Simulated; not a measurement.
# Au4Ga4, r2SCAN: a self-consistent calculation at fixed positions

Program: an electronic-structure code (development build), plane waves with its own PAW datasets. The cell is a slab in vacuum. It was generated, and needn't be a real material.

## Input

Lengths are in Å, energies in eV and positions fractional. Keys for the starting density, mixing and convergence are left out.

```yaml
crystal:
  lattice:
    - [6.277923, 0.0, 0.0]
    - [-0.23675, -6.457343, 0.0]
    - [0.0, 0.0, 15.274028]
  atoms:
    - { symbol: Au, position: [0.017424, 0.193768, 0.066503] }
    - { symbol: Au, position: [0.987701, 0.796239, 0.174705] }
    - { symbol: Au, position: [0.480204, 0.688482, 0.173746] }
    - { symbol: Au, position: [0.506928, 0.297838, 0.060941] }
    - { symbol: Ga, position: [0.187286, 0.610053, 0.064473] }
    - { symbol: Ga, position: [0.804061, 0.431463, 0.172205] }
    - { symbol: Ga, position: [0.306523, 0.110322, 0.173707] }
    - { symbol: Ga, position: [0.712728, 0.900024, 0.070085] }
kpoints:
  mp_grid: { grid: [3, 3, 1], shift: [0.0, 0.0, 0.0] }
magnetization:
  spin_polarized: false
scf:
  occupations: { method: fermi_dirac }
  lower_state_search: "off"
hamiltonian:
  pseudopotentials: { kind: paw }
  xc: r2scan
basis:
  ecutwfc: 500
```

## Result

- Free energy: -67811.7314 eV per cell, -8476.4664 eV per atom (its zero depends on the PAW datasets)
- Energy extrapolated to zero smearing: -67811.6774 eV per cell
- Valence electrons: 128
- k-points at the start of the run: 5
- Spin: not polarised

Electrons near each atom are the smooth valence density's integral over a sphere (radii in Å: Au 1.40, Ga 1.40). The spheres may overlap, only waves up to 11 Å⁻¹ are summed, and the values aren't ionic charges.

| Atom | Electrons |
|---|---|
| Au 1 | 17.86 |
| Au 2 | 17.94 |
| Au 3 | 17.87 |
| Au 4 | 17.82 |
| Ga 5 | 11.94 |
| Ga 6 | 11.90 |
| Ga 7 | 11.93 |
| Ga 8 | 11.94 |

Long-wave Fourier components of the smooth valence density, as its integral over the cell times exp(-iG·r), in electrons:

| h k l | d, Å | Re | Im |
|---|---|---|---|
| 0 0 1 | 15.274 | 86.4 | -80.6 |
| 0 0 2 | 7.637 | 6.39 | -91.6 |
| 0 1 0 | 6.457 | -1.85 | 1.81 |
| 1 0 0 | 6.274 | 1.58 | -1.28 |
| 0 1 1 | 5.948 | 10.0 | -5.71 |
| 0 1 -1 | 5.948 | -11.2 | -9.17 |
| 1 0 1 | 5.803 | 0.68 | -1.90 |
| 1 0 -1 | 5.803 | 1.80 | 0.14 |
| 0 0 3 | 5.091 | -35.5 | -43.8 |
| 0 1 2 | 4.931 | 4.90 | -21.2 |
| 0 1 -2 | 4.931 | -1.64 | -23.3 |
| 1 0 2 | 4.848 | 0.08 | -1.95 |
| 1 0 -2 | 4.848 | 0.76 | 1.32 |
| 1 -1 0 | 4.584 | 10.8 | -3.51 |

This state isn't known to be the ground state.
